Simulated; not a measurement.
# Lu2O8Cr2, r2SCAN: a self-consistent calculation at fixed positions

Program: an electronic-structure code (development build), plane waves with its own PAW datasets. The cell is strained, with displaced atoms. It was generated, and needn't be a real material.

## Input

Lengths are in Å, energies in eV and positions fractional. Keys for the starting density, mixing and convergence are left out.

```yaml
crystal:
  lattice:
    - [-3.611819, 3.625164, 3.218483]
    - [3.578659, -3.606124, 3.159295]
    - [3.598991, 3.593296, -3.196894]
  atoms:
    - { symbol: Lu, position: [0.019384, 0.006235, 0.014561] }
    - { symbol: Lu, position: [0.764384, 0.22727, 0.491187] }
    - { symbol: O, position: [0.487428, 0.322586, 0.205163] }
    - { symbol: O, position: [0.079263, 0.393282, 0.305192] }
    - { symbol: O, position: [0.111814, 0.306176, 0.848401] }
    - { symbol: O, position: [0.066495, 0.786974, 0.674412] }
    - { symbol: O, position: [0.243575, 0.915042, 0.308551] }
    - { symbol: O, position: [0.683404, 0.478639, 0.828051] }
    - { symbol: O, position: [0.659186, 0.980734, 0.711718] }
    - { symbol: O, position: [0.709987, 0.892189, 0.211783] }
    - { symbol: Cr, position: [0.491286, 0.487772, 0.006794] }
    - { symbol: Cr, position: [0.251691, 0.758449, 0.488495] }
kpoints:
  mp_grid: { grid: [4, 4, 4], shift: [0.0, 0.0, 0.0] }
magnetization:
  spin_polarized: false
scf:
  occupations: { method: fermi_dirac }
  lower_state_search: "off"
hamiltonian:
  pseudopotentials: { kind: paw }
  xc: r2scan
basis:
  ecutwfc: 500
```

## Result

- Free energy: -40810.5170 eV per cell, -3400.8764 eV per atom (its zero depends on the PAW datasets)
- Energy extrapolated to zero smearing: -40810.3427 eV per cell
- Valence electrons: 126
- k-points at the start of the run: 36
- Spin: not polarised

Electrons near each atom are the smooth valence density's integral over a sphere (radii in Å: Lu 1.40, O 0.95, Cr 1.40). The spheres may overlap, only waves up to 11 Å⁻¹ are summed, and the values aren't ionic charges.

| Atom | Electrons |
|---|---|
| Lu 1 | 22.94 |
| Lu 2 | 22.94 |
| O 3 | 5.70 |
| O 4 | 5.69 |
| O 5 | 5.69 |
| O 6 | 5.63 |
| O 7 | 5.79 |
| O 8 | 5.62 |
| O 9 | 5.62 |
| O 10 | 5.70 |
| Cr 11 | 14.61 |
| Cr 12 | 15.18 |

Long-wave Fourier components of the smooth valence density, as its integral over the cell times exp(-iG·r), in electrons:

| h k l | d, Å | Re | Im |
|---|---|---|---|
| 1 -1 0 | 5.098 | 0.90 | 2.41 |
| 0 0 1 | 5.081 | 0.95 | -5.76 |
| 1 0 0 | 4.793 | 13.3 | 6.98 |
| 1 0 -1 | 4.792 | 10.4 | -11.7 |
| 0 1 -1 | 4.765 | 3.38 | 4.93 |
| 0 1 0 | 4.743 | 14.7 | -12.9 |
| 1 -1 1 | 3.609 | 63.3 | -5.30 |
| 1 -1 -1 | 3.589 | 61.2 | -3.02 |
| 1 1 -1 | 3.189 | -2.78 | -2.89 |
| 2 -1 0 | 2.893 | -6.14 | -2.49 |
| 2 -1 -1 | 2.887 | 6.08 | -3.27 |
| 1 0 1 | 2.875 | -2.07 | -4.37 |
| 1 0 -2 | 2.874 | 5.47 | 0.32 |
| 0 1 -2 | 2.874 | -0.47 | 1.07 |

This state isn't known to be the ground state.
